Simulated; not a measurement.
# Be2Pd2, PBE +U: a self-consistent calculation at fixed positions

Program: an electronic-structure code (development build), plane waves with its own PAW datasets. The cell is strained, with displaced atoms. It was generated, and needn't be a real material.

## Input

Lengths are in Å, energies in eV and positions fractional. Keys for the starting density, mixing and convergence are left out.

```yaml
crystal:
  lattice:
    - [5.566435, -0.053698, 0.112638]
    - [-0.026849, 2.740896, -0.054279]
    - [0.056319, -0.054279, 2.758027]
  atoms:
    - { symbol: Be, position: [0.971172, 0.8983, 0.027898] }
    - { symbol: Be, position: [0.494436, 0.051654, 0.88309] }
    - { symbol: Pd, position: [0.221268, 0.474085, 0.539416] }
    - { symbol: Pd, position: [0.747366, 0.531528, 0.520729] }
kpoints:
  mp_grid: { grid: [3, 7, 6], shift: [0.5, 0.0, 0.0] }
magnetization:
  spin_polarized: false
scf:
  occupations: { method: gaussian, width: 0.0167 }
  lower_state_search: "off"
hamiltonian:
  pseudopotentials: { kind: paw }
  xc: pbe
  hubbard:
    projectors: all-electron-ortho-atomic
    sites: [{ species: Pd, l: d, u_eff: 2.25 }]
basis:
  ecutwfc: 420
```

## Result

- Free energy: -14131.6409 eV per cell, -3532.9102 eV per atom (its zero depends on the PAW datasets)
- Energy extrapolated to zero smearing: -14131.6408 eV per cell
- Valence electrons: 40
- k-points at the start of the run: 64
- Spin: not polarised

Electrons near each atom are the smooth valence density's integral over a sphere (radii in Å: Be 1.31, Pd 1.40). The spheres may overlap, only waves up to 11 Å⁻¹ are summed, and the values aren't ionic charges.

| Atom | Electrons |
|---|---|
| Be 1 | 2.80 |
| Be 2 | 2.47 |
| Pd 3 | 17.73 |
| Pd 4 | 17.90 |

Eigenvalues of the Hubbard occupation matrices (for one spin):

- Pd 3 4d: 0.95 0.96 0.97 0.97 0.98
- Pd 4 4d: 0.96 0.96 0.97 0.97 0.98

Long-wave Fourier components of the smooth valence density, as its integral over the cell times exp(-iG·r), in electrons:

| h k l | d, Å | Re | Im |
|---|---|---|---|
| 1 0 0 | 5.562 | 2.55 | 0.45 |
| 2 0 0 | 2.781 | -20.3 | -4.01 |
| 0 0 1 | 2.755 | -20.5 | 4.36 |
| 0 1 0 | 2.739 | -20.4 | 0.56 |
| 1 0 1 | 2.509 | -0.33 | -0.18 |
| 1 -1 0 | 2.475 | 1.92 | -0.05 |
| 1 1 0 | 2.440 | -5.05 | -0.08 |
| 1 0 -1 | 2.430 | -2.48 | -0.46 |
| 2 0 1 | 1.998 | 14.7 | 0.18 |
| 0 1 -1 | 1.981 | 13.9 | 2.42 |
| 2 -1 0 | 1.970 | 14.1 | 3.04 |
| 2 1 0 | 1.934 | 12.9 | 2.35 |
| 2 0 -1 | 1.919 | 12.4 | 5.05 |
| 0 1 1 | 1.906 | 13.2 | -2.73 |

This state isn't known to be the ground state.
